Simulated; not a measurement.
# Br4Te4In4, r2SCAN: a self-consistent calculation at fixed positions

Program: an electronic-structure code (development build), plane waves with its own PAW datasets. The cell is a known structure type with other elements put in, then strained and with its atoms displaced. It was generated, and needn't be a real material.

## Input

Lengths are in Å, energies in eV and positions fractional. Keys for the starting density, mixing and convergence are left out.

```yaml
crystal:
  lattice:
    - [7.635156, -0.006448, 0.160151]
    - [-0.006172, 7.339545, 0.041652]
    - [-3.46356, 0.043397, 7.11275]
  atoms:
    - { symbol: Br, position: [0.340179, 0.380515, 0.605283] }
    - { symbol: Br, position: [0.664488, 0.884373, 0.902029] }
    - { symbol: Br, position: [0.660176, 0.607025, 0.403575] }
    - { symbol: Br, position: [0.332336, 0.119079, 0.087807] }
    - { symbol: Te, position: [0.812413, 0.371232, 0.069782] }
    - { symbol: Te, position: [0.187031, 0.856785, 0.435226] }
    - { symbol: Te, position: [0.190771, 0.631788, 0.936245] }
    - { symbol: Te, position: [0.806465, 0.135776, 0.558398] }
    - { symbol: In, position: [0.037073, 0.197796, 0.387252] }
    - { symbol: In, position: [0.961868, 0.700016, 0.10808] }
    - { symbol: In, position: [0.969128, 0.802335, 0.608144] }
    - { symbol: In, position: [0.020213, 0.301956, 0.888979] }
kpoints:
  mp_grid: { grid: [3, 3, 3], shift: [0.0, 0.5, 0.0] }
magnetization:
  spin_polarized: false
scf:
  occupations: { method: gaussian, width: 0.1463 }
  lower_state_search: "off"
hamiltonian:
  pseudopotentials: { kind: paw }
  xc: r2scan
basis:
  ecutwfc: 500
```

## Result

- Free energy: -61605.2037 eV per cell, -5133.7670 eV per atom (its zero depends on the PAW datasets)
- Energy extrapolated to zero smearing: -61605.2037 eV per cell
- Valence electrons: 144
- k-points at the start of the run: 14
- Spin: not polarised

Electrons near each atom are the smooth valence density's integral over a sphere (radii in Å: Br 1.40, Te 1.40, In 1.40). The spheres may overlap, only waves up to 11 Å⁻¹ are summed, and the values aren't ionic charges.

| Atom | Electrons |
|---|---|
| Br 1 | 6.07 |
| Br 2 | 6.08 |
| Br 3 | 6.06 |
| Br 4 | 6.07 |
| Te 5 | 14.28 |
| Te 6 | 14.25 |
| Te 7 | 14.22 |
| Te 8 | 14.22 |
| In 9 | 11.53 |
| In 10 | 11.58 |
| In 11 | 11.55 |
| In 12 | 11.56 |

Long-wave Fourier components of the smooth valence density, as the integral over the cell of the density times exp(-iG·r), in electrons:

| h k l | d, Å | Re | Im |
|---|---|---|---|
| 0 1 0 | 7.339 | -1.28 | 0.20 |
| 0 0 1 | 7.184 | 0.06 | -0.52 |
| 1 0 0 | 6.935 | 53.0 | 0.86 |
| 1 0 -1 | 6.543 | -0.24 | 1.04 |
| 0 1 1 | 5.163 | -29.0 | 0.28 |
| 0 1 -1 | 5.105 | -28.8 | -0.28 |
| 1 1 0 | 5.049 | 16.4 | 0.28 |
| 1 -1 0 | 5.032 | -16.5 | -0.69 |
| 1 -1 -1 | 4.902 | -5.63 | 0.40 |
| 1 1 -1 | 4.867 | -7.18 | -0.93 |
| 1 0 1 | 4.189 | 0.76 | -0.57 |
| 1 0 -2 | 3.932 | -8.89 | -0.04 |
| 2 0 -1 | 3.809 | 0.74 | 2.06 |
| 0 2 0 | 3.670 | -31.5 | 0.09 |

This state isn't known to be the ground state.
